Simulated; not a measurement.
# Cu2Sc2O4, r2SCAN +U: a self-consistent calculation at fixed positions

Program: an electronic-structure code (development build), plane waves with its own PAW datasets. The cell matches entry 4000163 of the Crystallography Open Database, at 1.027 times its volume per atom.

## Input

Lengths are in Å, energies in eV and positions fractional. Keys for the starting density, mixing and convergence are left out.

```yaml
crystal:
  lattice:
    - [3.24748849, 0.0, 0.0]
    - [-1.62374424, 2.81240836, 0.0]
    - [0.0, 0.0, 11.50528401]
  atoms:
    - { symbol: Cu, position: [0.3333, 0.6667, 0.25] }
    - { symbol: Cu, position: [0.6666, 0.3333, 0.75] }
    - { symbol: Sc, position: [0.0, 0.0, 0.0] }
    - { symbol: Sc, position: [0.0, 0.0, 0.5] }
    - { symbol: O, position: [0.3333, 0.6667, 0.08955] }
    - { symbol: O, position: [0.6666, 0.3333, 0.58955] }
    - { symbol: O, position: [0.3333, 0.6667, 0.41045] }
    - { symbol: O, position: [0.6667, 0.3334, 0.91045] }
kpoints:
  mp_grid: { grid: [6, 6, 2], shift: [0.0, 0.0, 0.0] }
magnetization:
  spin_polarized: false
scf:
  occupations: { method: fermi_dirac }
hamiltonian:
  pseudopotentials: { kind: paw }
  xc: r2scan
  hubbard:
    projectors: all-electron-ortho-atomic
    sites: [{ species: Cu, l: d, u_eff: 4.37 }]
basis:
  ecutwfc: 500
```

## Result

- Free energy: -19827.1553 eV per cell, -2478.3944 eV per atom (its zero depends on the PAW datasets)
- Energy extrapolated to zero smearing: -19827.1553 eV per cell
- Valence electrons: 84
- k-points at the start of the run: 40
- Spin: not polarised

Electrons near each atom are the smooth valence density's integral over a sphere (radii in Å: Cu 1.40, Sc 1.40, O 0.95). The spheres may overlap, only waves up to 11 Å⁻¹ are summed, and the values aren't ionic charges.

| Atom | Electrons |
|---|---|
| Cu 1 | 18.94 |
| Cu 2 | 18.94 |
| Sc 3 | 9.82 |
| Sc 4 | 9.82 |
| O 5 | 5.79 |
| O 6 | 5.79 |
| O 7 | 5.79 |
| O 8 | 5.79 |

Eigenvalues of the Hubbard occupation matrices (for one spin):

- Cu 1 3d: 0.88 1.00 1.00 1.00 1.00
- Cu 2 3d: 0.88 1.00 1.00 1.00 1.00

Long-wave Fourier components of the smooth valence density, as its integral over the cell times exp(-iG·r), in electrons:

| h k l | d, Å | Re | Im |
|---|---|---|---|
| 0 0 2 | 5.753 | -7.17 | 0.00 |
| 0 0 4 | 2.876 | 29.8 | 0.00 |
| 0 1 0 | 2.812 | -11.0 | 0.00 |
| 1 0 0 | 2.812 | -11.0 | -0.01 |
| 1 -1 0 | 2.812 | -11.0 | -0.01 |
| 0 1 1 | 2.732 | 32.0 | 0.00 |
| 0 1 -1 | 2.732 | -32.0 | 0.00 |
| 1 0 1 | 2.732 | -32.0 | -0.01 |
| 1 0 -1 | 2.732 | 32.0 | 0.01 |
| 1 -1 1 | 2.732 | 32.0 | 0.01 |
| 1 -1 -1 | 2.732 | -32.0 | -0.01 |
| 0 1 2 | 2.527 | 20.6 | 0.00 |
| 0 1 -2 | 2.527 | 20.7 | 0.00 |
| 1 0 2 | 2.527 | 20.7 | 0.01 |

This state isn't known to be the ground state.
